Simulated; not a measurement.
# Sc2Si4, a composed functional: a self-consistent calculation at fixed positions

Program: an electronic-structure code (development build), plane waves with its own PAW datasets. The cell is a known structure type with other elements put in, at an estimated volume, with no exact symmetry. It was generated, and needn't be a real material.

## Input

Lengths are in Å, energies in eV and positions fractional. Keys for the starting density, mixing and convergence are left out.

```yaml
crystal:
  lattice:
    - [1.77129139, 3.24955802, -3.86300526]
    - [-1.84841181, 3.19774799, -0.07890179]
    - [1.9952569, 3.1861924, 3.91701253]
  atoms:
    - { symbol: Sc, position: [0.977733, 0.006744, 0.954952] }
    - { symbol: Sc, position: [0.494212, 0.960192, 0.442112] }
    - { symbol: Si, position: [0.412735, 0.354994, 0.966392] }
    - { symbol: Si, position: [0.863552, 0.365876, 0.387243] }
    - { symbol: Si, position: [0.109216, 0.653193, 0.602044] }
    - { symbol: Si, position: [0.600643, 0.706335, 0.07162] }
kpoints:
  mp_grid: { grid: [4, 6, 4], shift: [0.0, 0.0, 0.5] }
magnetization:
  spin_polarized: false
scf:
  occupations: { method: gaussian, width: 0.0161 }
  lower_state_search: "off"
hamiltonian:
  pseudopotentials: { kind: paw }
  xc: { exchange: slater, correlation: none }
basis:
  ecutwfc: 420
```

## Result

- Free energy: -6401.8175 eV per cell, -1066.9696 eV per atom (its zero depends on the PAW datasets)
- Energy extrapolated to zero smearing: -6401.8173 eV per cell
- Valence electrons: 38
- k-points at the start of the run: 48
- Spin: not polarised

Electrons near each atom are the smooth valence density's integral over a sphere (radii in Å: Sc 1.40, Si 1.40). The spheres may overlap, only waves up to 11 Å⁻¹ are summed, and the values aren't ionic charges.

| Atom | Electrons |
|---|---|
| Sc 1 | 9.77 |
| Sc 2 | 9.92 |
| Si 3 | 4.26 |
| Si 4 | 4.12 |
| Si 5 | 3.77 |
| Si 6 | 4.55 |

Long-wave Fourier components of the smooth valence density, as its integral over the cell times exp(-iG·r), in electrons:

| h k l | d, Å | Re | Im |
|---|---|---|---|
| 0 0 1 | 5.080 | 1.07 | -1.45 |
| 1 0 0 | 4.877 | -0.74 | 1.41 |
| 1 0 -1 | 3.885 | 7.38 | -4.11 |
| 1 1 0 | 3.391 | 0.19 | -1.23 |
| 0 1 1 | 3.280 | 0.70 | -2.18 |
| 1 0 1 | 3.239 | 10.5 | 5.74 |
| 1 1 1 | 3.207 | 8.52 | 6.96 |
| 0 1 0 | 3.207 | 10.3 | 1.76 |
| 1 1 -1 | 2.546 | 11.7 | -1.50 |
| 0 0 2 | 2.540 | 9.71 | 6.28 |
| 2 1 0 | 2.494 | 11.8 | 2.79 |
| 0 1 2 | 2.453 | 8.15 | 6.80 |
| 1 0 -2 | 2.440 | 0.53 | 0.92 |
| 2 0 0 | 2.439 | 10.4 | 1.72 |

This state isn't known to be the ground state.
